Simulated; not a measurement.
# ReO6Ba2Ca, a composed functional +U: a self-consistent calculation at fixed positions

Program: an electronic-structure code (development build), plane waves with its own PAW datasets. The cell matches entry 1529017 of the Crystallography Open Database, at 1.027 times its volume per atom.

## Input

Lengths are in Å, energies in eV and positions fractional. Keys for the starting density, mixing and convergence are left out.

```yaml
crystal:
  lattice:
    - [0.0, 4.223303, 4.223303]
    - [4.223303, 0.0, 4.223303]
    - [4.223303, 4.223303, 0.0]
  atoms:
    - { symbol: Re, position: [0.0, 0.0, 0.0] }
    - { symbol: O, position: [0.767, 0.233, 0.233] }
    - { symbol: O, position: [0.233, 0.767, 0.233] }
    - { symbol: O, position: [0.233, 0.767, 0.767] }
    - { symbol: O, position: [0.767, 0.233, 0.767] }
    - { symbol: O, position: [0.233, 0.233, 0.767] }
    - { symbol: O, position: [0.767, 0.767, 0.233] }
    - { symbol: Ba, position: [0.25, 0.25, 0.25] }
    - { symbol: Ba, position: [0.75, 0.75, 0.75] }
    - { symbol: Ca, position: [0.5, 0.5, 0.5] }
kpoints:
  mp_grid: { grid: [4, 4, 4], shift: [0.0, 0.0, 0.0] }
magnetization:
  spin_polarized: false
scf:
  occupations: { method: fermi_dirac }
  lower_state_search: "off"
hamiltonian:
  pseudopotentials: { kind: paw }
  xc: { exchange: r2scan, correlation: pbe }
  hubbard:
    projectors: all-electron-ortho-atomic
    sites: [{ species: Re, l: d, u_eff: 1.97 }]
basis:
  ecutwfc: 500
```

## Result

- Free energy: -28049.5168 eV per cell, -2804.9517 eV per atom (its zero depends on the PAW datasets)
- Energy extrapolated to zero smearing: -28049.4381 eV per cell
- Valence electrons: 81
- k-points at the start of the run: 8
- Spin: not polarised

Electrons near each atom are the smooth valence density's integral over a sphere (radii in Å: Re 1.40, O 0.95, Ba 1.40, Ca 1.40). The spheres may overlap, only waves up to 11 Å⁻¹ are summed, and the values aren't ionic charges.

| Atom | Electrons |
|---|---|
| Re 1 | 14.20 |
| O 2 | 5.73 |
| O 3 | 5.73 |
| O 4 | 5.73 |
| O 5 | 5.73 |
| O 6 | 5.73 |
| O 7 | 5.73 |
| Ba 8 | 7.33 |
| Ba 9 | 7.33 |
| Ca 10 | 8.81 |

Eigenvalues of the Hubbard occupation matrices (for one spin):

- Re 1 5d: 0.42 0.42 0.49 0.49 0.49

Long-wave Fourier components of the smooth valence density, as the integral over the cell of the density times exp(-iG·r), in electrons:

| h k l | d, Å | Re | Im |
|---|---|---|---|
| 0 0 1 | 4.877 | 7.18 | 0.00 |
| 0 1 0 | 4.877 | 7.18 | 0.00 |
| 1 0 0 | 4.877 | 7.18 | 0.00 |
| 1 1 1 | 4.877 | 7.18 | 0.00 |
| 0 1 1 | 4.223 | 17.5 | 0.00 |
| 1 0 1 | 4.223 | 17.5 | 0.00 |
| 1 1 0 | 4.223 | 17.5 | 0.00 |
| 0 1 -1 | 2.986 | 11.6 | 0.00 |
| 1 0 -1 | 2.986 | 11.6 | 0.00 |
| 1 1 2 | 2.986 | 11.6 | 0.00 |
| 1 2 1 | 2.986 | 11.6 | 0.00 |
| 1 -1 0 | 2.986 | 11.6 | 0.00 |
| 2 1 1 | 2.986 | 11.6 | 0.00 |
| 0 1 2 | 2.547 | 0.88 | 0.00 |

This state isn't known to be the ground state.
